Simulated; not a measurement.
# N2Rh2, r2SCAN: a self-consistent calculation at fixed positions

Program: an electronic-structure code (development build), plane waves with its own PAW datasets. The cell is a known structure type with other elements put in, then strained and with its atoms displaced. It was generated, and needn't be a real material.

## Input

Lengths are in Å, energies in eV and positions fractional. Keys for the starting density, mixing and convergence are left out.

```yaml
crystal:
  lattice:
    - [3.552812, 0.007549, 0.000926]
    - [0.007549, 3.625421, -0.038243]
    - [0.000891, -0.036763, 3.462738]
  atoms:
    - { symbol: "N", position: [0.958469, 0.544748, 0.481805] }
    - { symbol: "N", position: [0.424789, 0.956586, 0.515115] }
    - { symbol: Rh, position: [0.01752, 0.012026, 0.025462] }
    - { symbol: Rh, position: [0.502758, 0.507409, 0.98658] }
kpoints:
  mp_grid: { grid: [5, 5, 5], shift: [0.0, 0.5, 0.0] }
magnetization:
  spin_polarized: false
scf:
  occupations: { method: gaussian, width: 0.034 }
  lower_state_search: "off"
hamiltonian:
  pseudopotentials: { kind: paw }
  xc: r2scan
basis:
  ecutwfc: 500
```

## Result

- Free energy: -13592.7103 eV per cell, -3398.1776 eV per atom (its zero depends on the PAW datasets)
- Energy extrapolated to zero smearing: -13592.7089 eV per cell
- Valence electrons: 44
- k-points at the start of the run: 63
- Spin: not polarised

Electrons near each atom are the smooth valence density's integral over a sphere (radii in Å: N 1.02, Rh 1.40). The spheres may overlap, only waves up to 11 Å⁻¹ are summed, and the values aren't ionic charges.

| Atom | Electrons |
|---|---|
| N 1 | 4.45 |
| N 2 | 4.48 |
| Rh 3 | 16.30 |
| Rh 4 | 16.26 |

Long-wave Fourier components of the smooth valence density, as its integral over the cell times exp(-iG·r), in electrons:

| h k l | d, Å | Re | Im |
|---|---|---|---|
| 0 1 0 | 3.625 | -0.02 | 1.66 |
| 1 0 0 | 3.553 | 0.19 | -1.83 |
| 0 0 1 | 3.462 | 16.3 | -0.96 |
| 1 1 0 | 2.543 | 13.2 | -4.10 |
| 1 -1 0 | 2.532 | 13.0 | -2.03 |
| 0 1 -1 | 2.530 | 0.02 | -0.07 |
| 1 0 1 | 2.480 | -0.30 | -3.00 |
| 1 0 -1 | 2.479 | -0.36 | 2.39 |
| 0 1 1 | 2.478 | -0.23 | -3.32 |
| 1 1 -1 | 2.064 | 17.4 | 0.02 |
| 1 -1 1 | 2.059 | 17.5 | 0.87 |
| 1 1 1 | 2.035 | 17.0 | -0.82 |
| 1 -1 -1 | 2.029 | 17.3 | 1.87 |
| 0 2 0 | 1.812 | 14.0 | -1.41 |

This state isn't known to be the ground state.
